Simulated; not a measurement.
# Zr4Ga6, PBE: a self-consistent calculation at fixed positions

Program: an electronic-structure code (development build), plane waves with its own PAW datasets. The cell is strained, with displaced atoms. It was generated, and needn't be a real material.

## Input

Lengths are in Å, energies in eV and positions fractional. Keys for the starting density, mixing and convergence are left out.

```yaml
crystal:
  lattice:
    - [-4.696399, 0.012293, 2.714072]
    - [4.691501, -0.042423, 2.705657]
    - [-0.042295, 6.801133, 2.672168]
  atoms:
    - { symbol: Zr, position: [0.777709, 0.140706, 0.100829] }
    - { symbol: Zr, position: [0.249561, 0.895528, 0.866656] }
    - { symbol: Zr, position: [0.883342, 0.017703, 0.603547] }
    - { symbol: Zr, position: [0.62103, 0.47253, 0.382056] }
    - { symbol: Ga, position: [0.50098, 0.521303, 0.004324] }
    - { symbol: Ga, position: [0.266109, 0.733909, 0.505628] }
    - { symbol: Ga, position: [0.174799, 0.564546, 0.232543] }
    - { symbol: Ga, position: [0.798607, 0.434473, 0.768265] }
    - { symbol: Ga, position: [0.300739, 0.451766, 0.743191] }
    - { symbol: Ga, position: [0.174035, 0.061858, 0.256261] }
kpoints:
  mp_grid: { grid: [4, 4, 3], shift: [0.0, 0.5, 0.0] }
magnetization:
  spin_polarized: false
scf:
  occupations: { method: fermi_dirac }
  lower_state_search: "off"
hamiltonian:
  pseudopotentials: { kind: paw }
  xc: pbe
basis:
  ecutwfc: 420
```

## Result

- Free energy: -39437.0228 eV per cell, -3943.7023 eV per atom (its zero depends on the PAW datasets)
- Energy extrapolated to zero smearing: -39436.9388 eV per cell
- Valence electrons: 126
- k-points at the start of the run: 24
- Spin: not polarised

Electrons near each atom are the smooth valence density's integral over a sphere (radii in Å: Zr 1.40, Ga 1.40). The spheres may overlap, only waves up to 11 Å⁻¹ are summed, and the values aren't ionic charges.

| Atom | Electrons |
|---|---|
| Zr 1 | 10.10 |
| Zr 2 | 10.06 |
| Zr 3 | 10.05 |
| Zr 4 | 10.04 |
| Ga 5 | 12.53 |
| Ga 6 | 12.53 |
| Ga 7 | 12.60 |
| Ga 8 | 12.61 |
| Ga 9 | 12.68 |
| Ga 10 | 12.54 |

Long-wave Fourier components of the smooth valence density, as its integral over the cell times exp(-iG·r), in electrons:

| h k l | d, Å | Re | Im |
|---|---|---|---|
| 0 0 1 | 6.816 | 1.10 | 0.93 |
| 1 -1 0 | 4.694 | -0.79 | 3.35 |
| 0 1 0 | 4.456 | -19.8 | 0.99 |
| 1 0 0 | 4.446 | -0.47 | -18.5 |
| 1 0 1 | 4.436 | -15.1 | 1.34 |
| 0 1 1 | 4.414 | -4.32 | -16.5 |
| 1 -1 1 | 3.887 | 2.96 | -2.27 |
| 1 -1 -1 | 3.845 | 3.98 | 1.42 |
| 0 0 2 | 3.408 | -15.3 | -0.68 |
| 0 1 -1 | 3.289 | -4.27 | 0.02 |
| 1 0 -1 | 3.272 | 0.27 | 7.65 |
| 1 0 2 | 3.260 | -10.1 | 2.14 |
| 0 1 2 | 3.238 | 2.96 | 5.66 |
| 1 -1 2 | 2.773 | 21.2 | 4.94 |

This state isn't known to be the ground state.
